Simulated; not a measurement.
# YbGe2Al2, PBE with spin-orbit coupling: a self-consistent calculation at fixed positions

Program: an electronic-structure code (development build), plane waves with its own PAW datasets. The cell is strained, with displaced atoms. It was generated, and needn't be a real material.

## Input

Lengths are in Å, energies in eV and positions fractional. Keys for the starting density, mixing and convergence are left out.

```yaml
crystal:
  lattice:
    - [2.104937, 3.626579, 0.009319]
    - [-2.158703, 3.65762, 0.089677]
    - [-0.135665, 0.096492, 6.969798]
  atoms:
    - { symbol: Yb, position: [0.074447, 0.05577, 0.969611], spin: 1, spin_axis: [-0.01946, 0.01384, 0.99971] }
    - { symbol: Ge, position: [0.349081, 0.288074, 0.74031] }
    - { symbol: Ge, position: [0.627166, 0.636921, 0.275812] }
    - { symbol: Al, position: [0.3895, 0.314623, 0.391648] }
    - { symbol: Al, position: [0.704253, 0.609033, 0.624857] }
kpoints:
  mp_grid: { grid: [5, 5, 3], shift: [0.0, 0.0, 0.0] }
magnetization:
  noncollinear: true
  spin_orbit: true
scf:
  occupations: { method: fermi_dirac }
hamiltonian:
  pseudopotentials: { kind: paw_fr }
  xc: pbe
basis:
  ecutwfc: 420
```

## Result

- Free energy: -23476.1841 eV per cell, -4695.2368 eV per atom (its zero depends on the PAW datasets)
- Energy extrapolated to zero smearing: -23476.1132 eV per cell
- Valence electrons: 58
- k-points at the start of the run: 75
- Spin: spinor wavefunctions, with every site's spin moment under 0.01 μB

Electrons near each atom are the smooth valence density's integral over a sphere (radii in Å: Yb 1.40, Ge 1.40, Al 1.40). The spheres may overlap, only waves up to 11 Å⁻¹ are summed, and the values aren't ionic charges.

| Atom | Electrons |
|---|---|
| Yb 1 | 22.10 |
| Ge 2 | 13.40 |
| Ge 3 | 13.25 |
| Al 4 | 2.29 |
| Al 5 | 2.24 |

Long-wave Fourier components of the smooth valence density, as its integral over the cell times exp(-iG·r), in electrons:

| h k l | d, Å | Re | Im |
|---|---|---|---|
| 0 0 1 | 6.964 | 15.4 | 4.47 |
| 0 1 0 | 3.700 | 6.34 | -8.92 |
| 1 0 0 | 3.655 | 1.37 | -8.97 |
| 1 1 0 | 3.641 | 3.78 | -15.8 |
| 0 0 2 | 3.482 | -3.85 | 8.76 |
| 0 1 1 | 3.333 | 36.1 | 0.76 |
| 1 1 1 | 3.263 | -2.17 | -14.9 |
| 1 0 -1 | 3.262 | 0.85 | -12.6 |
| 1 0 1 | 3.212 | 33.1 | -4.18 |
| 0 1 -1 | 3.206 | -0.41 | -13.2 |
| 1 1 -1 | 3.191 | 26.5 | -7.49 |
| 0 1 2 | 2.597 | 19.6 | 1.16 |
| 1 1 2 | 2.551 | 23.1 | -4.04 |
| 1 0 -2 | 2.546 | 23.1 | -8.52 |

This state isn't known to be the ground state.
